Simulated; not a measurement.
# Ru2Ce2Si2, PBE: a self-consistent calculation at fixed positions

Program: an electronic-structure code (development build), plane waves with its own PAW datasets. The cell matches entry 1536468 of the Crystallography Open Database, at 1.026 times its volume per atom.

## Input

Lengths are in Å, energies in eV and positions fractional. Keys for the starting density, mixing and convergence are left out.

```yaml
crystal:
  lattice:
    - [4.2330104, 0.0, 0.0]
    - [0.0, 4.2330104, 0.0]
    - [0.0, 0.0, 6.95315075]
  atoms:
    - { symbol: Ru, position: [0.75, 0.25, 0.0] }
    - { symbol: Ru, position: [0.25, 0.75, 0.0] }
    - { symbol: Ce, position: [0.25, 0.25, 0.676] }
    - { symbol: Ce, position: [0.75, 0.75, 0.324] }
    - { symbol: Si, position: [0.25, 0.25, 0.173] }
    - { symbol: Si, position: [0.75, 0.75, 0.827] }
kpoints:
  mp_grid: { grid: [4, 4, 3], shift: [0.5, 0.5, 0.0] }
magnetization:
  spin_polarized: true
scf:
  occupations: { method: fermi_dirac }
hamiltonian:
  pseudopotentials: { kind: paw }
  xc: pbe
basis:
  ecutwfc: 420
```

## Result

- Free energy: -26184.7812 eV per cell, -4364.1302 eV per atom (its zero depends on the PAW datasets)
- Energy extrapolated to zero smearing: -26184.5936 eV per cell
- Valence electrons: 64
- k-points at the start of the run: 6
- Spin: collinear
- Total spin moment of the cell: about 1.8 μB

Electrons near each atom are the smooth valence density's integral over a sphere (radii in Å: Ru 1.40, Ce 1.40, Si 1.40). The spheres may overlap, only waves up to 11 Å⁻¹ are summed, and the values aren't ionic charges. The spin moments are the program's own, from other spheres that don't overlap.

| Atom | Electrons | Spin moment, μB |
|---|---|---|
| Ru 1 | 15.41 | -0.04 |
| Ru 2 | 15.41 | -0.04 |
| Ce 3 | 9.35 | 0.73 |
| Ce 4 | 9.35 | 0.73 |
| Si 5 | 3.75 | -0.01 |
| Si 6 | 3.75 | -0.01 |

Long-wave Fourier components of the smooth valence density, as its integral over the cell times exp(-iG·r), in electrons:

| h k l | d, Å | Re | Im |
|---|---|---|---|
| 0 0 1 | 6.953 | 23.2 | 0.00 |
| 0 1 1 | 3.616 | 7.75 | 0.00 |
| 0 1 -1 | 3.616 | -7.75 | 0.00 |
| 1 0 1 | 3.616 | 7.75 | 0.00 |
| 1 0 -1 | 3.616 | -7.75 | 0.00 |
| 0 0 2 | 3.477 | 13.0 | 0.00 |
| 1 1 0 | 2.993 | 8.09 | 0.00 |
| 1 -1 0 | 2.993 | -8.09 | 0.00 |
| 1 1 1 | 2.749 | 20.5 | 0.00 |
| 1 1 -1 | 2.749 | 20.5 | 0.00 |
| 1 -1 1 | 2.749 | -20.5 | 0.00 |
| 1 -1 -1 | 2.749 | -20.5 | 0.00 |
| 0 1 2 | 2.687 | -7.05 | 0.00 |
| 0 1 -2 | 2.687 | 7.05 | 0.00 |

This state isn't known to be the ground state. An open f shell has many self-consistent states, and a run often ends in a higher one.
